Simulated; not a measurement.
# Al2C2Mg, a composed functional: a self-consistent calculation at fixed positions

Program: an electronic-structure code (development build), plane waves with its own PAW datasets. The cell is strained, with displaced atoms. It was generated, and needn't be a real material.

## Input

Lengths are in Å, energies in eV and positions fractional. Keys for the starting density, mixing and convergence are left out.

```yaml
crystal:
  lattice:
    - [3.398043, -0.000736, 0.002435]
    - [-1.699659, 2.945551, -0.004069]
    - [0.004195, -0.005672, 5.858545]
  atoms:
    - { symbol: Al, position: [0.363371, 0.663566, 0.383063] }
    - { symbol: Al, position: [0.643741, 0.344561, 0.621472] }
    - { symbol: C, position: [0.33657, 0.620991, 0.738684] }
    - { symbol: C, position: [0.676205, 0.318458, 0.263796] }
    - { symbol: Mg, position: [0.052319, 0.021792, 0.02162] }
kpoints:
  mp_grid: { grid: [4, 4, 2], shift: [0, 0, 0] }
magnetization:
  spin_polarized: false
scf:
  occupations: { method: fermi_dirac }
hamiltonian:
  pseudopotentials: { kind: paw }
  xc: { exchange: pbe, correlation: pbe, exx: { coeff: 0.384 } }
basis:
  ecutwfc: 420
```

## Result

The hybrid ran on the mesh above. Its free energy and density were then corrected to a 6×6×3 mesh, by adding the change that a PBE run showed between the two meshes.

- Free energy: -3502.7630 eV per cell, -700.5526 eV per atom (its zero depends on the PAW datasets)
- Valence electrons: 24
- k-points at the start of the run: 20
- Spin: not polarised

Electrons near each atom are the smooth valence density's integral over a sphere (radii in Å: Al 1.40, C 1.06, Mg 1.40). The spheres may overlap, only waves up to 11 Å⁻¹ are summed, and the values aren't ionic charges.

| Atom | Electrons |
|---|---|
| Al 1 | 3.03 |
| Al 2 | 3.11 |
| C 3 | 3.91 |
| C 4 | 3.92 |
| Mg 5 | 9.01 |

Long-wave Fourier components of the smooth valence density, as its integral over the cell times exp(-iG·r), in electrons:

| h k l | d, Å | Re | Im |
|---|---|---|---|
| 0 0 1 | 5.859 | 5.35 | -1.12 |
| 0 1 0 | 2.945 | 3.59 | -1.53 |
| 1 -1 0 | 2.944 | 4.57 | -0.83 |
| 1 0 0 | 2.943 | 3.62 | -2.18 |
| 0 0 2 | 2.929 | 1.96 | -1.85 |
| 0 1 -1 | 2.633 | 10.2 | 0.73 |
| 1 -1 1 | 2.633 | 3.15 | -1.28 |
| 1 0 1 | 2.630 | 9.86 | -3.18 |
| 1 0 -1 | 2.629 | 3.55 | -1.18 |
| 0 1 1 | 2.629 | 3.75 | -2.43 |
| 1 -1 -1 | 2.628 | 10.4 | -1.32 |
| 0 1 -2 | 2.079 | 6.77 | 1.01 |
| 1 -1 2 | 2.079 | 6.82 | -3.03 |
| 1 0 2 | 2.076 | 5.52 | -3.37 |

This state isn't known to be the ground state.
